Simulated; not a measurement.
# In2Fe2O6, r2SCAN: a self-consistent calculation at fixed positions

Program: an electronic-structure code (development build), plane waves with its own PAW datasets. The cell is strained, with displaced atoms. It was generated, and needn't be a real material.

## Input

Lengths are in Å, energies in eV and positions fractional. Keys for the starting density, mixing and convergence are left out.

```yaml
crystal:
  lattice:
    - [3.409018, 0.018119, 0.007356]
    - [-1.688818, 2.941584, -0.064313]
    - [0.026919, -0.256218, 12.392712]
  atoms:
    - { symbol: In, position: [0.938862, 0.952263, 0.014879] }
    - { symbol: In, position: [0.085225, 0.061111, 0.492109] }
    - { symbol: Fe, position: [0.681399, 0.285699, 0.257723] }
    - { symbol: Fe, position: [0.430678, 0.692176, 0.729542] }
    - { symbol: O, position: [0.683963, 0.43905, 0.089804] }
    - { symbol: O, position: [0.310679, 0.697309, 0.58062] }
    - { symbol: O, position: [0.688341, 0.36927, 0.411265] }
    - { symbol: O, position: [0.262079, 0.680123, 0.916094] }
    - { symbol: O, position: [0.980049, 0.011365, 0.227374] }
    - { symbol: O, position: [0.000609, 0.103138, 0.719036] }
kpoints:
  mp_grid: { grid: [6, 6, 2], shift: [0.5, 0.5, 0.5] }
magnetization:
  spin_polarized: false
scf:
  occupations: { method: fermi_dirac, width: 0.0386 }
  lower_state_search: "off"
hamiltonian:
  pseudopotentials: { kind: paw }
  xc: r2scan
basis:
  ecutwfc: 500
```

## Result

- Free energy: -23600.3970 eV per cell, -2360.0397 eV per atom (its zero depends on the PAW datasets)
- Energy extrapolated to zero smearing: -23600.3842 eV per cell
- Valence electrons: 94
- k-points at the start of the run: 36
- Spin: not polarised

Electrons near each atom are the smooth valence density's integral over a sphere (radii in Å: In 1.40, Fe 1.40, O 0.95). The spheres may overlap, only waves up to 11 Å⁻¹ are summed, and the values aren't ionic charges.

| Atom | Electrons |
|---|---|
| In 1 | 11.81 |
| In 2 | 11.55 |
| Fe 3 | 16.22 |
| Fe 4 | 16.36 |
| O 5 | 5.78 |
| O 6 | 5.74 |
| O 7 | 5.74 |
| O 8 | 5.58 |
| O 9 | 5.65 |
| O 10 | 5.70 |

Long-wave Fourier components of the smooth valence density, as its integral over the cell times exp(-iG·r), in electrons:

| h k l | d, Å | Re | Im |
|---|---|---|---|
| 0 0 1 | 12.385 | -3.10 | -2.37 |
| 0 0 2 | 6.192 | -6.39 | -6.83 |
| 0 0 3 | 4.128 | 6.76 | -2.57 |
| 0 0 4 | 3.096 | 32.8 | 7.61 |
| 1 0 0 | 2.965 | 1.76 | 4.66 |
| 0 1 0 | 2.949 | 4.85 | -0.78 |
| 1 -1 0 | 2.938 | 3.74 | 3.94 |
| 0 1 -1 | 2.896 | 24.8 | 6.78 |
| 1 0 -1 | 2.895 | -21.0 | 11.7 |
| 1 -1 1 | 2.874 | -24.5 | 2.75 |
| 1 0 1 | 2.873 | 26.5 | 0.93 |
| 1 -1 -1 | 2.843 | 27.9 | -4.28 |
| 0 1 1 | 2.842 | -25.6 | 4.38 |
| 0 1 -2 | 2.706 | 2.61 | 6.35 |

This state isn't known to be the ground state.
